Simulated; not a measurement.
# Sr3Cd6Sb6, PBE: a self-consistent calculation at fixed positions

Program: an electronic-structure code (development build), plane waves with its own PAW datasets. The cell is a slab in vacuum. It was generated, and needn't be a real material.

## Input

Lengths are in Å, energies in eV and positions fractional. Keys for the starting density, mixing and convergence are left out.

```yaml
crystal:
  lattice:
    - [4.866659, 0.0, 0.0]
    - [2.399589, 9.123071, 0.0]
    - [0.0, 0.0, 26.67820494]
  atoms:
    - { symbol: Sr, position: [0.819283, 0.898323, 0.35853736] }
    - { symbol: Sr, position: [0.426136, 0.676639, 0.50214421] }
    - { symbol: Sr, position: [0.031522, 0.46487, 0.63545386] }
    - { symbol: Cd, position: [0.022331, 0.461298, 0.39778406] }
    - { symbol: Cd, position: [0.629954, 0.245048, 0.541569] }
    - { symbol: Cd, position: [0.228899, 0.05201, 0.68138786] }
    - { symbol: Cd, position: [0.606825, 0.325422, 0.31861214] }
    - { symbol: Cd, position: [0.214133, 0.123815, 0.45345872] }
    - { symbol: Cd, position: [0.827716, 0.891935, 0.59359369] }
    - { symbol: Sb, position: [0.140235, 0.163863, 0.35028554] }
    - { symbol: Sb, position: [0.779597, 0.949568, 0.48663787] }
    - { symbol: Sb, position: [0.403401, 0.732326, 0.62614953] }
    - { symbol: Sb, position: [0.430516, 0.623633, 0.36712311] }
    - { symbol: Sb, position: [0.045951, 0.420223, 0.5069767] }
    - { symbol: Sb, position: [0.679507, 0.192704, 0.64843577] }
kpoints:
  mp_grid: { grid: [4, 2, 1], shift: [0.5, 0.0, 0.0] }
magnetization:
  spin_polarized: false
scf:
  occupations: { method: fermi_dirac }
  lower_state_search: "off"
hamiltonian:
  pseudopotentials: { kind: paw }
  xc: pbe
efield:
  axis: 3
  dipole_correction: true
basis:
  ecutwfc: 420
```

## Result

- Free energy: -99071.5509 eV per cell, -6604.7701 eV per atom (its zero depends on the PAW datasets)
- Energy extrapolated to zero smearing: -99071.5368 eV per cell
- Valence electrons: 240
- k-points at the start of the run: 4
- Spin: not polarised

Electrons near each atom are the smooth valence density's integral over a sphere (radii in Å: Sr 1.40, Cd 1.40, Sb 1.40). The spheres may overlap, only waves up to 11 Å⁻¹ are summed, and the values aren't ionic charges.

| Atom | Electrons |
|---|---|
| Sr 1 | 7.96 |
| Sr 2 | 7.98 |
| Sr 3 | 7.96 |
| Cd 4 | 18.65 |
| Cd 5 | 18.63 |
| Cd 6 | 18.60 |
| Cd 7 | 18.62 |
| Cd 8 | 18.66 |
| Cd 9 | 18.64 |
| Sb 10 | 13.16 |
| Sb 11 | 13.13 |
| Sb 12 | 13.10 |
| Sb 13 | 13.09 |
| Sb 14 | 13.14 |
| Sb 15 | 13.13 |

Long-wave Fourier components of the smooth valence density, as its integral over the cell times exp(-iG·r), in electrons:

| h k l | d, Å | Re | Im |
|---|---|---|---|
| 0 0 1 | 26.678 | -178 | -2.68 |
| 0 0 2 | 13.339 | 45.7 | 2.38 |
| 0 1 0 | 9.123 | 15.9 | -40.3 |
| 0 0 3 | 8.893 | 47.9 | 0.89 |
| 0 1 1 | 8.632 | -24.0 | 55.6 |
| 0 1 -1 | 8.632 | 3.70 | -5.20 |
| 0 1 2 | 7.530 | 16.5 | -29.9 |
| 0 1 -2 | 7.530 | -15.9 | 32.9 |
| 0 0 4 | 6.670 | -47.3 | -4.18 |
| 0 1 3 | 6.368 | -6.85 | -1.24 |
| 0 1 -3 | 6.368 | 8.40 | -12.6 |
| 0 1 4 | 5.384 | 6.59 | 3.43 |
| 0 1 -4 | 5.384 | 10.1 | -33.8 |
| 0 0 5 | 5.336 | -11.0 | 4.40 |

This state isn't known to be the ground state.
